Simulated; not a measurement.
# Te5Be2Rb, a composed functional: a self-consistent calculation at fixed positions

Program: an electronic-structure code (development build), plane waves with its own PAW datasets. The cell is a known structure type with other elements put in, at an estimated volume, with no exact symmetry. It was generated, and needn't be a real material.

## Input

Lengths are in Å, energies in eV and positions fractional. Keys for the starting density, mixing and convergence are left out.

```yaml
crystal:
  lattice:
    - [5.032157, 2.971124, 0.0]
    - [5.078834, -2.971124, 0.0]
    - [0.135333, -0.043599, -7.752989]
  atoms:
    - { symbol: Te, position: [0.323, 0.315, 0.2] }
    - { symbol: Te, position: [0.584, 0.916, 0.475] }
    - { symbol: Be, position: [0.695, 0.605, 0.587] }
    - { symbol: Te, position: [0.661, 0.673, 0.825] }
    - { symbol: Te, position: [0.034, 0.366, 0.533] }
    - { symbol: Be, position: [0.36, 0.26, 0.437] }
    - { symbol: Te, position: [0.47, 0.48, 0.53] }
    - { symbol: Rb, position: [0.0, 0.0, 0.0] }
kpoints:
  mp_grid: { grid: [2, 2, 2], shift: [0, 0, 0] }
magnetization:
  spin_polarized: false
scf:
  occupations: { method: fermi_dirac, width: 0.1177 }
hamiltonian:
  pseudopotentials: { kind: paw }
  xc:
    exchange: pbe
    correlation: pbe
    exx: [{ coeff: 0.33, omega: 0.843 }, { coeff: 0.12 }]
basis:
  ecutwfc: 420
```

## Result

The hybrid ran on the mesh above. Its free energy and density were then corrected to a 4×4×3 mesh, by adding the change that a PBE run showed between the two meshes.

- Free energy: -38363.7831 eV per cell, -4795.4729 eV per atom (its zero depends on the PAW datasets)
- Valence electrons: 93
- k-points at the start of the run: 8
- Spin: not polarised

Electrons near each atom are the smooth valence density's integral over a sphere (radii in Å: Te 1.40, Be 1.31, Rb 1.40). The spheres may overlap, only waves up to 11 Å⁻¹ are summed, and the values aren't ionic charges.

| Atom | Electrons |
|---|---|
| Te 1 | 14.39 |
| Te 2 | 14.75 |
| Be 3 | 5.70 |
| Te 4 | 14.38 |
| Te 5 | 14.75 |
| Be 6 | 5.76 |
| Te 7 | 14.72 |
| Rb 8 | 7.46 |

Long-wave Fourier components of the smooth valence density, as its integral over the cell times exp(-iG·r), in electrons:

| h k l | d, Å | Re | Im |
|---|---|---|---|
| 0 0 1 | 7.753 | -27.0 | 2.81 |
| 0 1 0 | 5.140 | -16.2 | -5.75 |
| 1 0 0 | 5.106 | -18.7 | 0.91 |
| 1 1 0 | 5.055 | -21.0 | -5.28 |
| 0 1 1 | 4.311 | -5.88 | -0.21 |
| 1 0 1 | 4.272 | -5.79 | 1.23 |
| 1 1 1 | 4.268 | 31.6 | 5.75 |
| 0 1 -1 | 4.257 | 29.8 | 12.5 |
| 1 0 -1 | 4.256 | 31.0 | -1.37 |
| 1 1 -1 | 4.201 | -7.79 | -2.57 |
| 0 0 2 | 3.877 | 22.7 | -2.95 |
| 0 1 2 | 3.116 | -13.1 | 6.60 |
| 1 1 2 | 3.102 | 12.5 | -7.14 |
| 1 0 2 | 3.093 | -11.4 | -1.50 |

This state isn't known to be the ground state.
